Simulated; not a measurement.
# Ta2Au4, PBE: a self-consistent calculation at fixed positions

Program: an electronic-structure code (development build), plane waves with its own PAW datasets. The cell is a known structure type with other elements put in, then strained and with its atoms displaced. It was generated, and needn't be a real material.

## Input

Lengths are in Å, energies in eV and positions fractional. Keys for the starting density, mixing and convergence are left out.

```yaml
crystal:
  lattice:
    - [-0.115362, 5.111697, 0.01622]
    - [4.523899, -2.657143, -0.031255]
    - [0.026133, -0.016081, -5.138144]
  atoms:
    - { symbol: Ta, position: [0.226507, 0.011363, 0.757203] }
    - { symbol: Ta, position: [0.769623, 0.983387, 0.273891] }
    - { symbol: Au, position: [0.889931, 0.32519, 0.747317] }
    - { symbol: Au, position: [0.131419, 0.671228, 0.246831] }
    - { symbol: Au, position: [0.465516, 0.36061, 0.236102] }
    - { symbol: Au, position: [0.566361, 0.675459, 0.743535] }
kpoints:
  mp_grid: { grid: [4, 4, 4], shift: [0.0, 0.5, 0.0] }
magnetization:
  spin_polarized: false
scf:
  occupations: { method: fermi_dirac }
  lower_state_search: "off"
hamiltonian:
  pseudopotentials: { kind: paw }
  xc: pbe
basis:
  ecutwfc: 420
```

## Result

- Free energy: -72461.0775 eV per cell, -12076.8462 eV per atom (its zero depends on the PAW datasets)
- Energy extrapolated to zero smearing: -72460.9887 eV per cell
- Valence electrons: 102
- k-points at the start of the run: 32
- Spin: not polarised

Electrons near each atom are the smooth valence density's integral over a sphere (radii in Å: Ta 1.40, Au 1.40). The spheres may overlap, only waves up to 11 Å⁻¹ are summed, and the values aren't ionic charges.

| Atom | Electrons |
|---|---|
| Ta 1 | 10.82 |
| Ta 2 | 10.87 |
| Au 3 | 17.84 |
| Au 4 | 17.85 |
| Au 5 | 17.85 |
| Au 6 | 17.89 |

Long-wave Fourier components of the smooth valence density, as its integral over the cell times exp(-iG·r), in electrons:

| h k l | d, Å | Re | Im |
|---|---|---|---|
| 0 0 1 | 5.138 | -0.27 | 0.14 |
| 1 -1 0 | 4.522 | -0.72 | 2.54 |
| 0 1 0 | 4.463 | -12.1 | 2.03 |
| 1 0 0 | 4.349 | -4.12 | 1.42 |
| 1 -1 -1 | 3.412 | 10.3 | -3.03 |
| 0 1 1 | 3.386 | 1.50 | 1.70 |
| 1 -1 1 | 3.377 | -9.79 | -2.16 |
| 0 1 -1 | 3.353 | -4.04 | -3.79 |
| 1 0 -1 | 3.320 | 10.4 | -4.33 |
| 1 0 1 | 3.319 | -11.8 | -0.06 |
| 1 -2 0 | 2.623 | 8.34 | -0.12 |
| 0 0 2 | 2.569 | -49.8 | -1.28 |
| 2 -1 0 | 2.554 | -45.9 | 4.15 |
| 1 1 0 | 2.522 | 10.8 | -1.38 |

This state isn't known to be the ground state.
